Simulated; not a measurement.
# MoS, PBE +U with spin-orbit coupling: a self-consistent calculation at fixed positions

Program: an electronic-structure code (development build), plane waves with its own PAW datasets. The cell is a known structure type with other elements put in, at an estimated volume. It was generated, and needn't be a real material.

## Input

Lengths are in Å, energies in eV and positions fractional. Keys for the starting density, mixing and convergence are left out.

```yaml
crystal:
  lattice:
    - [0.0, 2.628367, 2.628367]
    - [2.628367, 0.0, 2.628367]
    - [2.628367, 2.628367, 0.0]
  atoms:
    - { symbol: Mo, position: [0.0, 0.0, 0.0], spin: 2, spin_axis: [0.70711, 0.70711, 0.0] }
    - { symbol: S, position: [0.25, 0.25, 0.25] }
kpoints:
  mp_grid: { grid: [6, 6, 6], shift: [0.0, 0.0, 0.0] }
magnetization:
  noncollinear: true
  spin_orbit: true
scf:
  occupations: { method: fermi_dirac }
hamiltonian:
  pseudopotentials: { kind: paw_fr }
  xc: pbe
  hubbard:
    sites: [{ species: Mo, l: d, u_eff: 1.8 }]
    projectors: all-electron-ortho-atomic
basis:
  ecutwfc: 420
```

## Result

- Free energy: -5857.1509 eV per cell, -2928.5754 eV per atom (its zero depends on the PAW datasets)
- Energy extrapolated to zero smearing: -5857.1270 eV per cell
- Valence electrons: 20
- k-points at the start of the run: 75
- Spin: spinor wavefunctions
- Total spin moment of the cell: about (0.9, 0.9, 0.0) μB

Electrons near each atom are the smooth valence density's integral over a sphere (radii in Å: Mo 1.40, S 1.32). The spheres may overlap, only waves up to 11 Å⁻¹ are summed, and the values aren't ionic charges. The spin moments are the program's own, under a smooth weight round each atom that overlaps its neighbours', so an atom can show some of a neighbour's spin and they needn't add up to the total.

| Atom | Electrons | Spin moment (x, y, z), μB |
|---|---|---|
| Mo 1 | 13.02 | 0.65, 0.65, 0.00 |
| S 2 | 6.00 | 0.09, 0.09, 0.00 |

Eigenvalues of the Hubbard occupation matrices (spin and orbital together):

- Mo 1 4d: 0.35 0.35 0.45 0.46 0.47 0.53 0.54 0.54 0.89 0.89

Long-wave Fourier components of the smooth valence density, as its integral over the cell times exp(-iG·r), in electrons:

| h k l | d, Å | Re | Im |
|---|---|---|---|
| 0 0 1 | 3.035 | 7.82 | -2.68 |
| 0 1 0 | 3.035 | 7.82 | -2.68 |
| 1 0 0 | 3.035 | 7.82 | -2.68 |
| 1 1 1 | 3.035 | 7.82 | 2.68 |
| 0 1 1 | 2.628 | 4.66 | 0.00 |
| 1 0 1 | 2.628 | 4.66 | 0.00 |
| 1 1 0 | 2.628 | 4.66 | 0.00 |
| 1 -1 0 | 1.859 | 4.36 | 0.00 |
| 0 1 -1 | 1.859 | 4.36 | 0.00 |
| 1 0 -1 | 1.859 | 4.36 | 0.00 |
| 1 1 2 | 1.859 | 4.36 | 0.00 |
| 1 2 1 | 1.859 | 4.36 | 0.00 |
| 2 1 1 | 1.859 | 4.36 | 0.00 |
| 0 2 1 | 1.585 | 2.58 | 0.03 |

This state isn't known to be the ground state.
